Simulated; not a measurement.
# Cu3GdB, PBE +U: a self-consistent calculation at fixed positions

Program: an electronic-structure code (development build), plane waves with its own PAW datasets. The cell is a known structure type with other elements put in, at an estimated volume. It was generated, and needn't be a real material.

## Input

Lengths are in Å, energies in eV and positions fractional. Keys for the starting density, mixing and convergence are left out.

```yaml
crystal:
  lattice:
    - [4.08205852, 0.0, 0.0]
    - [0.0, 4.08205852, 0.0]
    - [0.0, 0.0, 4.08205852]
  atoms:
    - { symbol: Cu, position: [0.0, 0.5, 0.5] }
    - { symbol: Cu, position: [0.5, 0.0, 0.5] }
    - { symbol: Cu, position: [0.5, 0.5, 0.0] }
    - { symbol: Gd, position: [0.0, 0.0, 0.0] }
    - { symbol: B, position: [0.5, 0.5, 0.5] }
kpoints:
  mp_grid: { grid: [5, 5, 5], shift: [0.0, 0.0, 0.0] }
magnetization:
  spin_polarized: true
scf:
  occupations: { method: fermi_dirac }
hamiltonian:
  pseudopotentials: { kind: paw }
  xc: pbe
  hubbard:
    projectors: all-electron-ortho-atomic
    sites:
      - { species: Cu, l: d, u_eff: 1.62 }
      - { species: Gd, l: f, u_eff: 4.35 }
basis:
  ecutwfc: 420
```

## Result

- Free energy: -29362.9579 eV per cell, -5872.5916 eV per atom (its zero depends on the PAW datasets)
- Energy extrapolated to zero smearing: -29362.9293 eV per cell
- Valence electrons: 78
- k-points at the start of the run: 10
- Spin: collinear
- Total spin moment of the cell: about 7.6 μB

Electrons near each atom are the smooth valence density's integral over a sphere (radii in Å: Cu 1.40, Gd 1.40, B 1.15). The spheres may overlap, only waves up to 11 Å⁻¹ are summed, and the values aren't ionic charges. The spin moments are the program's own, from other spheres that don't overlap.

| Atom | Electrons | Spin moment, μB |
|---|---|---|
| Cu 1 | 18.93 | 0.01 |
| Cu 2 | 18.93 | 0.01 |
| Cu 3 | 18.93 | 0.01 |
| Gd 4 | 15.77 | 7.15 |
| B 5 | 3.16 | -0.04 |

Long-wave Fourier components of the smooth valence density, as its integral over the cell times exp(-iG·r), in electrons:

| h k l | d, Å | Re | Im |
|---|---|---|---|
| 0 0 1 | 4.082 | -5.40 | 0.00 |
| 0 1 0 | 4.082 | -5.40 | 0.00 |
| 1 0 0 | 4.082 | -5.40 | 0.00 |
| 0 1 1 | 2.886 | -2.99 | 0.00 |
| 0 1 -1 | 2.886 | -2.99 | 0.00 |
| 1 0 1 | 2.886 | -2.99 | 0.00 |
| 1 0 -1 | 2.886 | -2.99 | 0.00 |
| 1 1 0 | 2.886 | -2.99 | 0.00 |
| 1 -1 0 | 2.886 | -2.99 | 0.00 |
| 1 1 1 | 2.357 | 45.5 | 0.00 |
| 1 1 -1 | 2.357 | 45.5 | 0.00 |
| 1 -1 1 | 2.357 | 45.5 | 0.00 |
| 1 -1 -1 | 2.357 | 45.5 | 0.00 |
| 0 0 2 | 2.041 | 41.7 | 0.00 |

This state isn't known to be the ground state.
